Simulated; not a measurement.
# PdLi2O2, PBE with spin-orbit coupling: a self-consistent calculation at fixed positions

Program: an electronic-structure code (development build), plane waves with its own PAW datasets. The cell matches entry 1528454 of the Crystallography Open Database, at 1.010 times its volume per atom.

## Input

Lengths are in Å, energies in eV and positions fractional. Keys for the starting density, mixing and convergence are left out.

```yaml
crystal:
  lattice:
    - [0.0, 2.985266, 0.0]
    - [3.752906, 0.0, 0.0]
    - [1.876453, 1.492633, -4.69314]
  atoms:
    - { symbol: Pd, position: [0.0, 0.0, 0.0] }
    - { symbol: Li, position: [0.265, 0.265, 0.47] }
    - { symbol: Li, position: [0.735, 0.735, 0.53] }
    - { symbol: O, position: [0.643, 0.143, 0.714] }
    - { symbol: O, position: [0.357, 0.857, 0.286] }
kpoints:
  mp_grid: { grid: [6, 5, 4], shift: [0.5, 0.0, 0.0] }
magnetization:
  noncollinear: true
  spin_orbit: true
scf:
  occupations: { method: fermi_dirac }
hamiltonian:
  pseudopotentials: { kind: paw_fr }
  xc: pbe
basis:
  ecutwfc: 420
```

## Result

- Free energy: -8520.6443 eV per cell, -1704.1289 eV per atom (its zero depends on the PAW datasets)
- Energy extrapolated to zero smearing: -8520.6442 eV per cell
- Valence electrons: 36
- k-points at the start of the run: 60
- Spin: spinor wavefunctions, with every site's spin moment under 0.01 μB

Electrons near each atom are the smooth valence density's integral over a sphere (radii in Å: Pd 1.40, Li 1.40, O 0.95). The spheres may overlap, only waves up to 11 Å⁻¹ are summed, and the values aren't ionic charges.

| Atom | Electrons |
|---|---|
| Pd 1 | 17.70 |
| Li 2 | 3.87 |
| Li 3 | 3.87 |
| O 4 | 5.73 |
| O 5 | 5.73 |

Long-wave Fourier components of the smooth valence density, as its integral over the cell times exp(-iG·r), in electrons:

| h k l | d, Å | Re | Im |
|---|---|---|---|
| 0 0 1 | 4.693 | 7.80 | 0.00 |
| 0 1 0 | 3.485 | 18.4 | 0.00 |
| 0 1 1 | 3.485 | 18.4 | 0.00 |
| 1 0 0 | 2.845 | 5.44 | 0.00 |
| 1 0 1 | 2.845 | 5.44 | 0.00 |
| 0 1 2 | 2.403 | 3.44 | 0.00 |
| 0 1 -1 | 2.403 | 3.44 | 0.00 |
| 0 0 2 | 2.347 | 5.80 | 0.00 |
| 1 1 1 | 2.336 | 5.12 | 0.00 |
| 1 -1 0 | 2.336 | 5.12 | 0.00 |
| 1 0 2 | 2.160 | 15.4 | 0.00 |
| 1 0 -1 | 2.160 | 15.4 | 0.00 |
| 1 1 0 | 2.091 | 6.40 | 0.00 |
| 1 1 2 | 2.091 | 6.40 | 0.00 |

This state isn't known to be the ground state.
